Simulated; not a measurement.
# SiAg, PBEsol: a self-consistent calculation at fixed positions

Program: an electronic-structure code (development build), plane waves with its own PAW datasets. The cell is a known structure type with other elements put in, at an estimated volume. It was generated, and needn't be a real material.

## Input

Lengths are in Å, energies in eV and positions fractional. Keys for the starting density, mixing and convergence are left out.

```yaml
crystal:
  lattice:
    - [0.0, 2.676362, 2.676362]
    - [2.676362, 0.0, 2.676362]
    - [2.676362, 2.676362, 0.0]
  atoms:
    - { symbol: Si, position: [0.0, 0.0, 0.0] }
    - { symbol: Ag, position: [0.5, 0.5, 0.5] }
kpoints:
  mp_grid: { grid: [6, 6, 6], shift: [0.0, 0.0, 0.0] }
magnetization:
  spin_polarized: false
scf:
  occupations: { method: fermi_dirac }
  lower_state_search: "off"
hamiltonian:
  pseudopotentials: { kind: paw }
  xc: pbesol
basis:
  ecutwfc: 420
```

## Result

- Free energy: -8142.7184 eV per cell, -4071.3592 eV per atom (its zero depends on the PAW datasets)
- Energy extrapolated to zero smearing: -8142.7038 eV per cell
- Valence electrons: 23
- k-points at the start of the run: 16
- Spin: not polarised

Electrons near each atom are the smooth valence density's integral over a sphere (radii in Å: Si 1.40, Ag 1.40). The spheres may overlap, only waves up to 11 Å⁻¹ are summed, and the values aren't ionic charges.

| Atom | Electrons |
|---|---|
| Si 1 | 3.04 |
| Ag 2 | 18.15 |

Long-wave Fourier components of the smooth valence density, as its integral over the cell times exp(-iG·r), in electrons:

| h k l | d, Å | Re | Im |
|---|---|---|---|
| 0 0 1 | 3.090 | -11.8 | 0.00 |
| 0 1 0 | 3.090 | -11.8 | 0.00 |
| 1 0 0 | 3.090 | -11.8 | 0.00 |
| 1 1 1 | 3.090 | -11.8 | 0.00 |
| 0 1 1 | 2.676 | 12.1 | 0.00 |
| 1 0 1 | 2.676 | 12.1 | 0.00 |
| 1 1 0 | 2.676 | 12.1 | 0.00 |
| 0 1 -1 | 1.893 | 7.64 | 0.00 |
| 1 0 -1 | 1.893 | 7.64 | 0.00 |
| 1 1 2 | 1.893 | 7.64 | 0.00 |
| 1 2 1 | 1.893 | 7.64 | 0.00 |
| 1 -1 0 | 1.893 | 7.64 | 0.00 |
| 2 1 1 | 1.893 | 7.64 | 0.00 |
| 0 1 2 | 1.614 | -5.99 | 0.00 |

This state isn't known to be the ground state.
